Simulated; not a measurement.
# Ag4Sc, r2SCAN: a self-consistent calculation at fixed positions

Program: an electronic-structure code (development build), plane waves with its own PAW datasets. The cell matches entry 2105374 of the Crystallography Open Database, at 1.049 times its volume per atom.

## Input

Lengths are in Å, energies in eV and positions fractional. Keys for the starting density, mixing and convergence are left out.

```yaml
crystal:
  lattice:
    - [0.0, 0.0, 4.133672]
    - [3.339571, -3.339571, 2.066836]
    - [3.339571, 3.339571, -2.066836]
  atoms:
    - { symbol: Ag, position: [0.4, 0.8, 0.6] }
    - { symbol: Ag, position: [0.2, 0.4, 0.8] }
    - { symbol: Ag, position: [0.6, 0.2, 0.4] }
    - { symbol: Ag, position: [0.8, 0.6, 0.2] }
    - { symbol: Sc, position: [0.0, 0.0, 0.0] }
kpoints:
  mp_grid: { grid: [5, 4, 4], shift: [0.0, 0.0, 0.0] }
magnetization:
  spin_polarized: false
scf:
  occupations: { method: fermi_dirac }
  lower_state_search: "off"
hamiltonian:
  pseudopotentials: { kind: paw }
  xc: r2scan
basis:
  ecutwfc: 500
```

## Result

- Free energy: -32557.2946 eV per cell, -6511.4589 eV per atom (its zero depends on the PAW datasets)
- Energy extrapolated to zero smearing: -32557.2652 eV per cell
- Valence electrons: 87
- k-points at the start of the run: 42
- Spin: not polarised

Electrons near each atom are the smooth valence density's integral over a sphere (radii in Å: Ag 1.40, Sc 1.40). The spheres may overlap, only waves up to 11 Å⁻¹ are summed, and the values aren't ionic charges.

| Atom | Electrons |
|---|---|
| Ag 1 | 18.12 |
| Ag 2 | 18.12 |
| Ag 3 | 18.12 |
| Ag 4 | 18.12 |
| Sc 5 | 9.42 |

Long-wave Fourier components of the smooth valence density, as its integral over the cell times exp(-iG·r), in electrons:

| h k l | d, Å | Re | Im |
|---|---|---|---|
| 0 0 1 | 4.723 | -7.51 | 0.00 |
| 0 1 0 | 4.723 | -7.51 | 0.00 |
| 1 0 0 | 3.515 | -6.99 | 0.00 |
| 1 0 -1 | 3.515 | -6.99 | 0.00 |
| 1 1 0 | 3.515 | -6.99 | 0.00 |
| 1 1 -1 | 3.515 | -6.99 | 0.00 |
| 0 1 1 | 3.340 | -6.83 | 0.00 |
| 0 1 -1 | 3.340 | -6.83 | 0.00 |
| 1 0 1 | 2.421 | 46.9 | 0.00 |
| 1 0 -2 | 2.421 | -5.33 | 0.00 |
| 1 1 1 | 2.421 | -5.34 | 0.00 |
| 1 1 -2 | 2.421 | 46.9 | 0.00 |
| 1 2 0 | 2.421 | 46.9 | 0.00 |
| 1 2 -1 | 2.421 | -5.34 | 0.00 |

This state isn't known to be the ground state.
